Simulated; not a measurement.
# Na2C2, PBE: a self-consistent calculation at fixed positions

Program: an electronic-structure code (development build), plane waves with its own PAW datasets. The cell matches entry 1531708 of the Crystallography Open Database, at 0.983 times its volume per atom.

## Input

Lengths are in Å, energies in eV and positions fractional. Keys for the starting density, mixing and convergence are left out.

```yaml
crystal:
  lattice:
    - [-2.082399, 3.181632, 2.677349]
    - [4.164798, 0.0, 0.0]
    - [2.082399, 3.181632, -2.677349]
  atoms:
    - { symbol: Na, position: [0.2446, 0.0, 0.2446] }
    - { symbol: Na, position: [0.7554, 0.0, 0.7554] }
    - { symbol: C, position: [0.3886, 0.3886, 0.6114] }
    - { symbol: C, position: [0.6114, 0.6114, 0.3886] }
kpoints:
  mp_grid: { grid: [5, 6, 5], shift: [0.5, 0.5, 0.5] }
magnetization:
  spin_polarized: false
scf:
  occupations: { method: fermi_dirac }
  lower_state_search: "off"
hamiltonian:
  pseudopotentials: { kind: paw }
  xc: pbe
basis:
  ecutwfc: 420
```

## Result

- Free energy: -3473.6280 eV per cell, -868.4070 eV per atom (its zero depends on the PAW datasets)
- Energy extrapolated to zero smearing: -3473.6280 eV per cell
- Valence electrons: 26
- k-points at the start of the run: 45
- Spin: not polarised

Electrons near each atom are the smooth valence density's integral over a sphere (radii in Å: Na 1.40, C 1.06). The spheres may overlap, only waves up to 11 Å⁻¹ are summed, and the values aren't ionic charges.

| Atom | Electrons |
|---|---|
| Na 1 | 8.30 |
| Na 2 | 8.30 |
| C 3 | 4.37 |
| C 4 | 4.37 |

Long-wave Fourier components of the smooth valence density, as its integral over the cell times exp(-iG·r), in electrons:

| h k l | d, Å | Re | Im |
|---|---|---|---|
| 0 0 1 | 4.097 | -4.22 | 0.00 |
| 1 0 0 | 4.097 | -4.22 | 0.00 |
| 0 1 1 | 3.485 | 6.17 | 0.00 |
| 1 -1 0 | 3.485 | 6.17 | 0.00 |
| 0 1 0 | 3.288 | 9.86 | 0.00 |
| 1 -1 -1 | 3.288 | 9.86 | 0.00 |
| 1 0 1 | 3.182 | -8.40 | 0.00 |
| 1 0 -1 | 2.677 | 13.3 | 0.00 |
| 0 1 2 | 2.286 | -14.1 | 0.00 |
| 1 1 1 | 2.286 | -14.1 | 0.00 |
| 1 -1 1 | 2.286 | -14.1 | 0.00 |
| 2 -1 0 | 2.286 | -14.1 | 0.00 |
| 0 1 -1 | 2.123 | 0.83 | 0.00 |
| 1 1 0 | 2.123 | 0.83 | 0.00 |

This state isn't known to be the ground state.
